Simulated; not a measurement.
# C6H5I, B3LYP: a self-consistent calculation at fixed positions

Program: an electronic-structure code (development build), plane waves with its own PAW datasets. The system is an isolated atom, molecule or cluster in a periodic box.

## Input

Lengths are in Å, energies in eV and positions fractional. Keys for the starting density, mixing and convergence are left out.

```yaml
crystal:
  lattice:
    - [15.165522, 0.0, 0.0]
    - [0.0, 10.424649, 0.0]
    - [0.0, 0.0, 14.9638]
  atoms:
    - { symbol: C, position: [0.495225299, 0.510667839, 0.583274705] }
    - { symbol: C, position: [0.569068961, 0.513151706, 0.534483266] }
    - { symbol: C, position: [0.551180276, 0.504564527, 0.435527296] }
    - { symbol: C, position: [0.463365929, 0.486848294, 0.406080737] }
    - { symbol: C, position: [0.400110104, 0.500978442, 0.461634137] }
    - { symbol: C, position: [0.412844355, 0.506792536, 0.553709545] }
    - { symbol: H, position: [0.508183452, 0.511465034, 0.660833315] }
    - { symbol: H, position: [0.638729385, 0.507336959, 0.556270061] }
    - { symbol: I, position: [0.66534469, 0.510785902, 0.344056812] }
    - { symbol: H, position: [0.456234337, 0.495594348, 0.339166685] }
    - { symbol: H, position: [0.33465531, 0.491190511, 0.427721817] }
    - { symbol: H, position: [0.361183561, 0.489407253, 0.594841578] }
kpoints:
  mp_grid: { grid: [1, 1, 1], shift: [0, 0, 0] }
magnetization:
  spin_polarized: false
scf:
  occupations: { method: fermi_dirac }
hamiltonian:
  pseudopotentials: { kind: paw }
  xc: b3lyp
basis:
  ecutwfc: 420
```

## Result

- Free energy: -9119.8583 eV per cell, -759.9882 eV per atom (its zero depends on the PAW datasets)
- Valence electrons: 46
- k-points at the start of the run: 1
- Spin: not polarised

Electrons near each atom are the smooth valence density's integral over a sphere (radii in Å: C 1.06, H 0.66, I 1.40). The spheres may overlap, only waves up to 11 Å⁻¹ are summed, and the values aren't ionic charges.

| Atom | Electrons |
|---|---|
| C 1 | 4.85 |
| C 2 | 4.59 |
| C 3 | 4.19 |
| C 4 | 4.99 |
| C 5 | 4.90 |
| C 6 | 4.92 |
| H 7 | 0.79 |
| H 8 | 0.85 |
| I 9 | 15.07 |
| H 10 | 0.99 |
| H 11 | 0.85 |
| H 12 | 0.98 |

Long-wave Fourier components of the smooth valence density, as its integral over the cell times exp(-iG·r), in electrons:

| h k l | d, Å | Re | Im |
|---|---|---|---|
| 1 0 0 | 15.165 | -33.6 | 10.9 |
| 0 0 1 | 14.964 | -34.4 | -13.9 |
| 1 0 1 | 10.652 | 37.4 | 2.15 |
| 1 0 -1 | 10.652 | 15.3 | -11.8 |
| 0 1 0 | 10.425 | -43.6 | 1.63 |
| 1 1 0 | 8.591 | 30.7 | -11.3 |
| 1 -1 0 | 8.591 | 33.1 | -9.18 |
| 0 1 1 | 8.554 | 33.2 | 12.1 |
| 0 1 -1 | 8.554 | 32.3 | -14.3 |
| 2 0 0 | 7.583 | 8.54 | -8.76 |
| 0 0 2 | 7.482 | 10.2 | 14.3 |
| 1 1 1 | 7.450 | -34.7 | -0.53 |
| 1 1 -1 | 7.450 | -13.9 | 11.1 |
| 1 -1 1 | 7.450 | -36.2 | -3.62 |

This state isn't known to be the ground state.
